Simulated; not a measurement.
# CdBr, PBE: a self-consistent calculation at fixed positions

Program: an electronic-structure code (development build), plane waves with its own PAW datasets. The cell is a known structure type with other elements put in, at an estimated volume. It was generated, and needn't be a real material.

## Input

Lengths are in Å, energies in eV and positions fractional. Keys for the starting density, mixing and convergence are left out.

```yaml
crystal:
  lattice:
    - [0.0, 3.089966, 3.089966]
    - [3.089966, 0.0, 3.089966]
    - [3.089966, 3.089966, 0.0]
  atoms:
    - { symbol: Cd, position: [0.0, 0.0, 0.0] }
    - { symbol: Br, position: [0.5, 0.5, 0.5] }
kpoints:
  mp_grid: { grid: [5, 5, 5], shift: [0.0, 0.0, 0.0] }
magnetization:
  spin_polarized: false
scf:
  occupations: { method: fermi_dirac }
  lower_state_search: "off"
hamiltonian:
  pseudopotentials: { kind: paw }
  xc: pbe
basis:
  ecutwfc: 420
```

## Result

- Free energy: -11038.2866 eV per cell, -5519.1433 eV per atom (its zero depends on the PAW datasets)
- Energy extrapolated to zero smearing: -11038.2593 eV per cell
- Valence electrons: 27
- k-points at the start of the run: 10
- Spin: not polarised

Electrons near each atom are the smooth valence density's integral over a sphere (radii in Å: Cd 1.40, Br 1.40). The spheres may overlap, only waves up to 11 Å⁻¹ are summed, and the values aren't ionic charges.

| Atom | Electrons |
|---|---|
| Cd 1 | 18.54 |
| Br 2 | 6.01 |

Long-wave Fourier components of the smooth valence density, as its integral over the cell times exp(-iG·r), in electrons:

| h k l | d, Å | Re | Im |
|---|---|---|---|
| 0 0 1 | 3.568 | 11.1 | 0.00 |
| 0 1 0 | 3.568 | 11.1 | 0.00 |
| 1 0 0 | 3.568 | 11.1 | 0.00 |
| 1 1 1 | 3.568 | 11.1 | 0.00 |
| 0 1 1 | 3.090 | 16.7 | 0.00 |
| 1 0 1 | 3.090 | 16.7 | 0.00 |
| 1 1 0 | 3.090 | 16.7 | 0.00 |
| 0 1 -1 | 2.185 | 11.4 | 0.00 |
| 1 0 -1 | 2.185 | 11.4 | 0.00 |
| 1 1 2 | 2.185 | 11.4 | 0.00 |
| 1 -1 0 | 2.185 | 11.4 | 0.00 |
| 1 2 1 | 2.185 | 11.4 | 0.00 |
| 2 1 1 | 2.185 | 11.4 | 0.00 |
| 1 1 -1 | 1.863 | 8.01 | 0.00 |

This state isn't known to be the ground state.
